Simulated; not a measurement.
# ScMg2Li2Si2, PBE: a self-consistent calculation at fixed positions

Program: an electronic-structure code (development build), plane waves with its own PAW datasets. The cell is a known structure type with other elements put in, then strained and with its atoms displaced. It was generated, and needn't be a real material.

## Input

Lengths are in Å, energies in eV and positions fractional. Keys for the starting density, mixing and convergence are left out.

```yaml
crystal:
  lattice:
    - [2.14697, 3.838183, 0.008746]
    - [-2.141531, 3.835043, 0.03964]
    - [-2.201947, 1.330289, 8.356463]
  atoms:
    - { symbol: Sc, position: [0.029751, 0.967319, 0.015435] }
    - { symbol: Mg, position: [0.867661, 0.278256, 0.57787] }
    - { symbol: Mg, position: [0.079742, 0.783062, 0.417528] }
    - { symbol: Li, position: [0.418784, 0.109577, 0.304739] }
    - { symbol: Li, position: [0.607891, 0.784717, 0.703427] }
    - { symbol: Si, position: [0.736913, 0.480707, 0.287677] }
    - { symbol: Si, position: [0.256388, 0.502437, 0.756292] }
kpoints:
  mp_grid: { grid: [5, 5, 2], shift: [0.5, 0.0, 0.0] }
magnetization:
  spin_polarized: false
scf:
  occupations: { method: fermi_dirac }
  lower_state_search: "off"
hamiltonian:
  pseudopotentials: { kind: paw }
  xc: pbe
basis:
  ecutwfc: 420
```

## Result

- Free energy: -7664.4941 eV per cell, -1094.9277 eV per atom (its zero depends on the PAW datasets)
- Energy extrapolated to zero smearing: -7664.4452 eV per cell
- Valence electrons: 45
- k-points at the start of the run: 26
- Spin: not polarised

Electrons near each atom are the smooth valence density's integral over a sphere (radii in Å: Sc 1.40, Mg 1.40, Li 1.40, Si 1.40). The spheres may overlap, only waves up to 11 Å⁻¹ are summed, and the values aren't ionic charges.

| Atom | Electrons |
|---|---|
| Sc 1 | 9.15 |
| Mg 2 | 9.15 |
| Mg 3 | 9.16 |
| Li 4 | 3.02 |
| Li 5 | 2.99 |
| Si 6 | 3.33 |
| Si 7 | 3.13 |

Long-wave Fourier components of the smooth valence density, as its integral over the cell times exp(-iG·r), in electrons:

| h k l | d, Å | Re | Im |
|---|---|---|---|
| 0 0 1 | 8.332 | -8.89 | -1.05 |
| 0 0 2 | 4.166 | 8.57 | 0.13 |
| 1 1 0 | 3.785 | 14.0 | -1.10 |
| 0 1 1 | 3.710 | 10.6 | -1.74 |
| 1 0 0 | 3.701 | 15.5 | 0.99 |
| 1 1 1 | 3.681 | 3.65 | 0.34 |
| 1 0 -1 | 3.594 | 1.14 | -2.30 |
| 0 1 0 | 3.566 | 5.86 | 1.94 |
| 1 1 -1 | 3.251 | -4.85 | 1.80 |
| 0 1 2 | 3.236 | -2.57 | 1.57 |
| 1 0 1 | 3.204 | -6.37 | -4.62 |
| 1 1 2 | 3.062 | 3.67 | -0.75 |
| 1 0 -2 | 3.007 | 6.66 | -0.06 |
| 0 1 -1 | 2.969 | 1.71 | 4.21 |

This state isn't known to be the ground state.
